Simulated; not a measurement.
# Ni4P8, a composed functional: a self-consistent calculation at fixed positions

Program: an electronic-structure code (development build), plane waves with its own PAW datasets. The cell is disordered. It was generated, and needn't be a real material.

## Input

Lengths are in Å, energies in eV and positions fractional. Keys for the starting density, mixing and convergence are left out.

```yaml
crystal:
  lattice:
    - [6.294771, 0.045749, 0.2679]
    - [0.395697, 4.643016, 0.572012]
    - [0.623777, 0.866557, 6.141184]
  atoms:
    - { symbol: Ni, position: [0.041454, 0.051075, 0.839086] }
    - { symbol: Ni, position: [0.328989, 0.933725, 0.520162] }
    - { symbol: Ni, position: [0.376832, 0.487513, 0.314592] }
    - { symbol: Ni, position: [0.974944, 0.492256, 0.028734] }
    - { symbol: P, position: [0.355158, 0.626533, 0.905066] }
    - { symbol: P, position: [0.040807, 0.812505, 0.342516] }
    - { symbol: P, position: [0.677393, 0.77276, 0.344133] }
    - { symbol: P, position: [0.010578, 0.287035, 0.433328] }
    - { symbol: P, position: [0.660441, 0.856102, 0.953334] }
    - { symbol: P, position: [0.78902, 0.506685, 0.698261] }
    - { symbol: P, position: [0.474723, 0.254055, 0.713821] }
    - { symbol: P, position: [0.300491, 0.117708, 0.092153] }
kpoints:
  mp_grid: { grid: [3, 4, 3], shift: [0.0, 0.0, 0.0] }
magnetization:
  spin_polarized: false
scf:
  occupations: { method: fermi_dirac, width: 0.0162 }
  lower_state_search: "off"
hamiltonian:
  pseudopotentials: { kind: paw }
  xc: { exchange: { rpbe: 0.47, slater: 0.53 }, correlation: pbesol }
basis:
  ecutwfc: 420
```

## Result

- Free energy: -29067.3986 eV per cell, -2422.2832 eV per atom (its zero depends on the PAW datasets)
- Energy extrapolated to zero smearing: -29067.3966 eV per cell
- Valence electrons: 112
- k-points at the start of the run: 19
- Spin: not polarised

Electrons near each atom are the smooth valence density's integral over a sphere (radii in Å: Ni 1.38, P 1.39). The spheres may overlap, only waves up to 11 Å⁻¹ are summed, and the values aren't ionic charges.

| Atom | Electrons |
|---|---|
| Ni 1 | 17.56 |
| Ni 2 | 17.77 |
| Ni 3 | 17.65 |
| Ni 4 | 17.61 |
| P 5 | 4.73 |
| P 6 | 4.75 |
| P 7 | 4.61 |
| P 8 | 4.70 |
| P 9 | 4.66 |
| P 10 | 4.64 |
| P 11 | 4.69 |
| P 12 | 4.74 |

Long-wave Fourier components of the smooth valence density, as its integral over the cell times exp(-iG·r), in electrons:

| h k l | d, Å | Re | Im |
|---|---|---|---|
| 1 0 0 | 6.224 | 10.1 | -26.1 |
| 0 0 1 | 5.964 | 2.31 | -1.50 |
| 1 0 1 | 4.596 | 21.7 | 28.1 |
| 0 1 0 | 4.517 | -2.30 | 1.91 |
| 0 1 1 | 4.148 | -7.44 | 18.8 |
| 1 0 -1 | 4.065 | 33.7 | 0.78 |
| 1 1 0 | 3.768 | 1.60 | -16.6 |
| 1 1 1 | 3.702 | 6.44 | 9.99 |
| 1 -1 0 | 3.554 | 2.90 | -1.12 |
| 1 -1 -1 | 3.247 | -8.75 | 4.38 |
| 0 1 -1 | 3.225 | -16.3 | -31.1 |
| 2 0 0 | 3.112 | 17.6 | 22.8 |
| 0 0 2 | 2.982 | 10.2 | 17.4 |
| 2 0 1 | 2.909 | 36.7 | -8.39 |

This state isn't known to be the ground state.
